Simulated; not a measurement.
# O6NaTlSF2I, a composed functional: a self-consistent calculation at fixed positions

Program: an electronic-structure code (development build), plane waves with its own PAW datasets. The cell is a stack of two films. It was generated, and needn't be a real material.

## Input

Lengths are in Å, energies in eV and positions fractional. Keys for the starting density, mixing and convergence are left out.

```yaml
crystal:
  lattice:
    - [3.550066, -0.002274, -0.006159]
    - [0.871671, -10.94752, -0.272865]
    - [-0.009282, 0.132466, 5.132084]
  atoms:
    - { symbol: O, position: [0.197705, 0.846348, 0.224175] }
    - { symbol: O, position: [0.303233, 0.547681, 0.100234] }
    - { symbol: Na, position: [0.935402, 0.423393, 0.04619] }
    - { symbol: Tl, position: [0.800003, 0.694085, 0.203306] }
    - { symbol: S, position: [0.388872, 0.378634, 0.506347] }
    - { symbol: F, position: [0.944092, 0.660656, 0.630553] }
    - { symbol: F, position: [0.939831, 0.071946, 0.346682] }
    - { symbol: O, position: [0.429455, 0.574792, 0.716058] }
    - { symbol: O, position: [0.851964, 0.50713, 0.403556] }
    - { symbol: O, position: [0.373901, 0.324311, 0.850999] }
    - { symbol: O, position: [0.880701, 0.24065, 0.595458] }
    - { symbol: I, position: [0.379832, 0.944407, 0.787815] }
kpoints:
  mp_grid: { grid: [5, 2, 4], shift: [0.5, 0.0, 0.0] }
magnetization:
  spin_polarized: false
scf:
  occupations: { method: methfessel_paxton, width: 0.1073 }
  lower_state_search: "off"
hamiltonian:
  pseudopotentials: { kind: paw }
  xc:
    exchange: { pbe: { weight: 1.0, kappa: 0.539, mu: 0.1234 } }
    correlation: lyp
basis:
  ecutwfc: 420
```

## Result

- Free energy: -25962.0553 eV per cell, -2163.5046 eV per atom (its zero depends on the PAW datasets)
- Energy extrapolated to zero smearing: -25962.0543 eV per cell
- Valence electrons: 95
- k-points at the start of the run: 22
- Spin: not polarised

Electrons near each atom are the smooth valence density's integral over a sphere (radii in Å: O 0.95, Na 1.40, Tl 1.40, S 1.32, F 0.96, I 1.40). The spheres may overlap, only waves up to 11 Å⁻¹ are summed, and the values aren't ionic charges.

| Atom | Electrons |
|---|---|
| O 1 | 5.29 |
| O 2 | 5.38 |
| Na 3 | 8.97 |
| Tl 4 | 11.10 |
| S 5 | 4.84 |
| F 6 | 6.55 |
| F 7 | 6.41 |
| O 8 | 5.15 |
| O 9 | 5.38 |
| O 10 | 5.39 |
| O 11 | 5.15 |
| I 12 | 14.67 |

Long-wave Fourier components of the smooth valence density, as its integral over the cell times exp(-iG·r), in electrons:

| h k l | d, Å | Re | Im |
|---|---|---|---|
| 0 1 0 | 10.936 | -13.8 | 10.3 |
| 0 2 0 | 5.468 | 11.4 | 3.08 |
| 0 0 1 | 5.127 | -0.17 | 2.00 |
| 0 1 -1 | 4.735 | -9.55 | -2.93 |
| 0 1 1 | 4.555 | 4.09 | 9.99 |
| 0 2 -1 | 3.838 | 11.8 | 8.57 |
| 0 2 1 | 3.649 | -2.74 | 14.0 |
| 0 3 0 | 3.645 | 11.5 | 7.05 |
| 1 0 0 | 3.539 | 8.03 | -2.60 |
| 1 1 0 | 3.449 | -4.89 | -9.68 |
| 1 -1 0 | 3.291 | -6.43 | -7.11 |
| 1 2 0 | 3.086 | 9.15 | -18.5 |
| 0 3 -1 | 3.045 | 22.4 | -15.5 |
| 1 0 1 | 2.913 | 5.46 | -26.1 |

This state isn't known to be the ground state.
